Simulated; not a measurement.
# Eu2Cl2O4H4, r2SCAN: a self-consistent calculation at fixed positions

Program: an electronic-structure code (development build), plane waves with its own PAW datasets. The cell comes from a database entry, at a slightly scaled volume.

## Input

Lengths are in Å, energies in eV and positions fractional. Keys for the starting density, mixing and convergence are left out.

```yaml
crystal:
  lattice:
    - [6.135786, 0.0, 0.0]
    - [0.0, 3.766906, 0.0]
    - [-2.518381, 0.0, 6.214459]
  atoms:
    - { symbol: Eu, position: [0.30639, 0.25, 0.12951] }
    - { symbol: Eu, position: [0.69361, 0.75, 0.87049] }
    - { symbol: Cl, position: [0.246, 0.75, 0.4378] }
    - { symbol: Cl, position: [0.754, 0.25, 0.5622] }
    - { symbol: O, position: [0.097, 0.75, 0.9173] }
    - { symbol: O, position: [0.903, 0.25, 0.0827] }
    - { symbol: O, position: [0.568, 0.75, 0.1625] }
    - { symbol: O, position: [0.432, 0.25, 0.8375] }
    - { symbol: H, position: [0.067042, 0.75, 0.765217] }
    - { symbol: H, position: [0.932958, 0.25, 0.234783] }
    - { symbol: H, position: [0.684051, 0.75, 0.307563] }
    - { symbol: H, position: [0.315949, 0.25, 0.692437] }
kpoints:
  mp_grid: { grid: [3, 5, 3], shift: [0.0, 0.5, 0.0] }
magnetization:
  spin_polarized: false
scf:
  occupations: { method: fermi_dirac, width: 0.018 }
  lower_state_search: standard
hamiltonian:
  pseudopotentials: { kind: paw }
  xc: r2scan
basis:
  ecutwfc: 500
```

## Result

- Free energy: -22066.6157 eV per cell, -1838.8846 eV per atom (its zero depends on the PAW datasets)
- Energy extrapolated to zero smearing: -22066.6157 eV per cell
- Valence electrons: 76
- k-points at the start of the run: 23 (the crystal's symmetry wasn't imposed)
- Spin: not polarised

Electrons near each atom are the smooth valence density's integral over a sphere (radii in Å: Eu 1.40, Cl 1.28, O 0.95, H 0.66). The spheres may overlap, only waves up to 11 Å⁻¹ are summed, and the values aren't ionic charges.

| Atom | Electrons |
|---|---|
| Eu 1 | 14.61 |
| Eu 2 | 14.61 |
| Cl 3 | 6.27 |
| Cl 4 | 6.27 |
| O 5 | 5.91 |
| O 6 | 5.91 |
| O 7 | 5.91 |
| O 8 | 5.91 |
| H 9 | 1.06 |
| H 10 | 1.06 |
| H 11 | 1.06 |
| H 12 | 1.06 |

Long-wave Fourier components of the smooth valence density, as its integral over the cell times exp(-iG·r), in electrons:

| h k l | d, Å | Re | Im |
|---|---|---|---|
| 0 0 1 | 6.215 | 24.0 | 0.00 |
| 1 0 0 | 5.687 | -9.58 | 0.00 |
| 1 0 -1 | 5.303 | 10.0 | 0.00 |
| 1 0 1 | 3.579 | -13.2 | 0.00 |
| 1 0 -2 | 3.297 | 13.8 | 0.00 |
| 0 1 1 | 3.221 | -8.39 | 0.00 |
| 0 1 -1 | 3.221 | 8.39 | 0.00 |
| 1 1 0 | 3.140 | -10.1 | 0.01 |
| 1 -1 0 | 3.140 | 10.1 | 0.01 |
| 0 0 2 | 3.107 | 2.85 | 0.00 |
| 1 1 -1 | 3.071 | -9.02 | 0.00 |
| 1 -1 -1 | 3.071 | 9.02 | 0.00 |
| 2 0 -1 | 3.056 | -4.62 | 0.00 |
| 2 0 0 | 2.843 | -11.4 | 0.00 |

This state isn't known to be the ground state.
